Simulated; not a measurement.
# Te4Th2I4, PBE: a self-consistent calculation at fixed positions

Program: an electronic-structure code (development build), plane waves with its own PAW datasets. The cell is strained, with displaced atoms. It was generated, and needn't be a real material.

## Input

Lengths are in Å, energies in eV and positions fractional. Keys for the starting density, mixing and convergence are left out.

```yaml
crystal:
  lattice:
    - [7.768679, -0.014175, 0.007345]
    - [3.897635, -7.28156, 0.006061]
    - [2.842615, -0.0028, -7.30104]
  atoms:
    - { symbol: Te, position: [0.133099, 0.999334, 0.652743] }
    - { symbol: Te, position: [0.865579, 0.999821, 0.337878] }
    - { symbol: Th, position: [0.132163, 0.724036, 0.008126] }
    - { symbol: Th, position: [0.853282, 0.291215, 0.000462] }
    - { symbol: Te, position: [0.654744, 7.5e-05, 0.128831] }
    - { symbol: Te, position: [0.33496, 0.999004, 0.877472] }
    - { symbol: I, position: [0.429992, 0.590502, 0.247787] }
    - { symbol: I, position: [0.979847, 0.584109, 0.743661] }
    - { symbol: I, position: [0.562527, 0.411933, 0.753106] }
    - { symbol: I, position: [0.028362, 0.410725, 0.256725] }
kpoints:
  mp_grid: { grid: [3, 3, 3], shift: [0.0, 0.0, 0.5] }
magnetization:
  spin_polarized: false
scf:
  occupations: { method: fermi_dirac, width: 0.0171 }
  lower_state_search: "off"
hamiltonian:
  pseudopotentials: { kind: paw }
  xc: pbe
basis:
  ecutwfc: 420
```

## Result

- Free energy: -84448.8759 eV per cell, -8444.8876 eV per atom (its zero depends on the PAW datasets)
- Energy extrapolated to zero smearing: -84448.8759 eV per cell
- Valence electrons: 156
- k-points at the start of the run: 14
- Spin: not polarised

Electrons near each atom are the smooth valence density's integral over a sphere (radii in Å: Te 1.40, Th 1.40, I 1.40). The spheres may overlap, only waves up to 11 Å⁻¹ are summed, and the values aren't ionic charges.

| Atom | Electrons |
|---|---|
| Te 1 | 14.09 |
| Te 2 | 14.14 |
| Th 3 | 8.47 |
| Th 4 | 8.45 |
| Te 5 | 14.12 |
| Te 6 | 14.12 |
| I 7 | 15.13 |
| I 8 | 15.11 |
| I 9 | 15.12 |
| I 10 | 15.11 |

Long-wave Fourier components of the smooth valence density, as its integral over the cell times exp(-iG·r), in electrons:

| h k l | d, Å | Re | Im |
|---|---|---|---|
| 0 0 1 | 7.304 | 22.8 | -1.34 |
| 0 1 0 | 7.274 | 1.25 | 0.12 |
| 1 1 0 | 6.493 | 16.8 | 0.31 |
| 1 0 0 | 6.474 | 17.4 | -1.29 |
| 1 1 1 | 5.893 | 10.2 | 0.13 |
| 1 0 1 | 5.881 | 5.82 | 0.38 |
| 0 1 -1 | 5.156 | 0.83 | 1.23 |
| 0 1 1 | 5.152 | 2.20 | -0.91 |
| 1 1 -1 | 4.220 | -24.0 | -0.55 |
| 1 0 -1 | 4.214 | -25.3 | 0.19 |
| 1 2 0 | 4.036 | -11.6 | 0.20 |
| 1 -1 0 | 4.023 | -12.6 | -0.11 |
| 1 2 1 | 3.878 | 35.5 | 1.30 |
| 1 -1 1 | 3.869 | 37.5 | -0.59 |

This state isn't known to be the ground state.
